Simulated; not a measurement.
# PdH3Eu, r2SCAN: a self-consistent calculation at fixed positions

Program: an electronic-structure code (development build), plane waves with its own PAW datasets. The cell matches entry 4343724 of the Crystallography Open Database, at 0.992 times its volume per atom.

## Input

Lengths are in Å, energies in eV and positions fractional. Keys for the starting density, mixing and convergence are left out.

```yaml
crystal:
  lattice:
    - [3.790115, 0.0, 0.0]
    - [0.0, 3.790115, 0.0]
    - [0.0, 0.0, 3.790115]
  atoms:
    - { symbol: Pd, position: [0.0, 0.0, 0.0] }
    - { symbol: H, position: [0.5, 0.0, 0.0] }
    - { symbol: H, position: [0.0, 0.5, 0.0] }
    - { symbol: H, position: [0.0, 0.0, 0.5] }
    - { symbol: Eu, position: [0.5, 0.5, 0.5] }
kpoints:
  mp_grid: { grid: [5, 5, 5], shift: [0.5, 0.5, 0.5] }
magnetization:
  spin_polarized: false
scf:
  occupations: { method: fermi_dirac }
  lower_state_search: standard
hamiltonian:
  pseudopotentials: { kind: paw }
  xc: r2scan
basis:
  ecutwfc: 500
```

## Result

- Free energy: -15809.3778 eV per cell, -3161.8756 eV per atom (its zero depends on the PAW datasets)
- Energy extrapolated to zero smearing: -15809.3000 eV per cell
- Valence electrons: 38
- k-points at the start of the run: 63 (the crystal's symmetry wasn't imposed)
- Spin: not polarised

Electrons near each atom are the smooth valence density's integral over a sphere (radii in Å: Pd 1.40, H 0.66, Eu 1.40). The spheres may overlap, only waves up to 11 Å⁻¹ are summed, and the values aren't ionic charges.

| Atom | Electrons |
|---|---|
| Pd 1 | 17.56 |
| H 2 | 0.65 |
| H 3 | 0.65 |
| H 4 | 0.65 |
| Eu 5 | 14.74 |

Long-wave Fourier components of the smooth valence density, as its integral over the cell times exp(-iG·r), in electrons:

| h k l | d, Å | Re | Im |
|---|---|---|---|
| 0 0 1 | 3.790 | 2.90 | 0.00 |
| 0 1 0 | 3.790 | 2.90 | 0.00 |
| 1 0 0 | 3.790 | 2.90 | 0.00 |
| 0 1 1 | 2.680 | 18.6 | 0.00 |
| 0 1 -1 | 2.680 | 18.6 | 0.00 |
| 1 0 1 | 2.680 | 18.6 | 0.00 |
| 1 0 -1 | 2.680 | 18.6 | 0.00 |
| 1 1 0 | 2.680 | 18.6 | 0.00 |
| 1 -1 0 | 2.680 | 18.6 | 0.00 |
| 0 0 2 | 1.895 | 13.3 | 0.00 |
| 0 2 0 | 1.895 | 13.3 | 0.00 |
| 2 0 0 | 1.895 | 13.3 | 0.00 |
| 0 1 2 | 1.695 | 1.48 | 0.00 |
| 0 1 -2 | 1.695 | 1.48 | 0.00 |

This state isn't known to be the ground state.
